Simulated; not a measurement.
# LaSi4, r2SCAN: a self-consistent calculation at fixed positions

Program: an electronic-structure code (development build), plane waves with its own PAW datasets. The cell is a known structure type with other elements put in, then strained and with its atoms displaced. It was generated, and needn't be a real material.

## Input

Lengths are in Å, energies in eV and positions fractional. Keys for the starting density, mixing and convergence are left out.

```yaml
crystal:
  lattice:
    - [-0.002889, 4.257027, -0.003662]
    - [4.269021, -0.002889, -0.003392]
    - [2.137172, 2.131502, -5.156094]
  atoms:
    - { symbol: La, position: [0.983344, 0.935302, 0.0082] }
    - { symbol: Si, position: [0.422225, 0.319128, 0.236685] }
    - { symbol: Si, position: [0.601172, 0.630776, 0.753824] }
    - { symbol: Si, position: [0.762151, 0.267664, 0.502838] }
    - { symbol: Si, position: [0.238074, 0.703887, 0.516695] }
kpoints:
  mp_grid: { grid: [5, 5, 4], shift: [0.0, 0.0, 0.0] }
magnetization:
  spin_polarized: false
scf:
  occupations: { method: cold, width: 0.0507 }
  lower_state_search: "off"
hamiltonian:
  pseudopotentials: { kind: paw }
  xc: r2scan
basis:
  ecutwfc: 500
```

## Result

- Free energy: -8821.1378 eV per cell, -1764.2276 eV per atom (its zero depends on the PAW datasets)
- Energy extrapolated to zero smearing: -8821.1377 eV per cell
- Valence electrons: 27
- k-points at the start of the run: 51
- Spin: not polarised

Electrons near each atom are the smooth valence density's integral over a sphere (radii in Å: La 1.40, Si 1.40). The spheres may overlap, only waves up to 11 Å⁻¹ are summed, and the values aren't ionic charges.

| Atom | Electrons |
|---|---|
| La 1 | 8.26 |
| Si 2 | 3.46 |
| Si 3 | 3.57 |
| Si 4 | 3.41 |
| Si 5 | 3.42 |

Long-wave Fourier components of the smooth valence density, as its integral over the cell times exp(-iG·r), in electrons:

| h k l | d, Å | Re | Im |
|---|---|---|---|
| 0 0 1 | 5.153 | 2.53 | -0.05 |
| 0 1 1 | 3.946 | 2.82 | 1.46 |
| 0 1 0 | 3.942 | 2.47 | 1.94 |
| 1 0 1 | 3.937 | 3.51 | 0.43 |
| 1 0 0 | 3.932 | 2.83 | 0.88 |
| 1 -1 0 | 3.016 | 3.58 | -1.48 |
| 1 1 1 | 3.012 | 3.62 | 2.01 |
| 0 1 2 | 2.678 | 3.53 | 1.10 |
| 1 0 2 | 2.675 | 4.27 | 0.00 |
| 0 1 -1 | 2.674 | 4.32 | 1.58 |
| 1 0 -1 | 2.671 | 3.63 | 0.41 |
| 1 -1 1 | 2.603 | 3.56 | -1.12 |
| 1 1 2 | 2.603 | 4.07 | 1.14 |
| 1 -1 -1 | 2.603 | 4.69 | -0.91 |

This state isn't known to be the ground state.
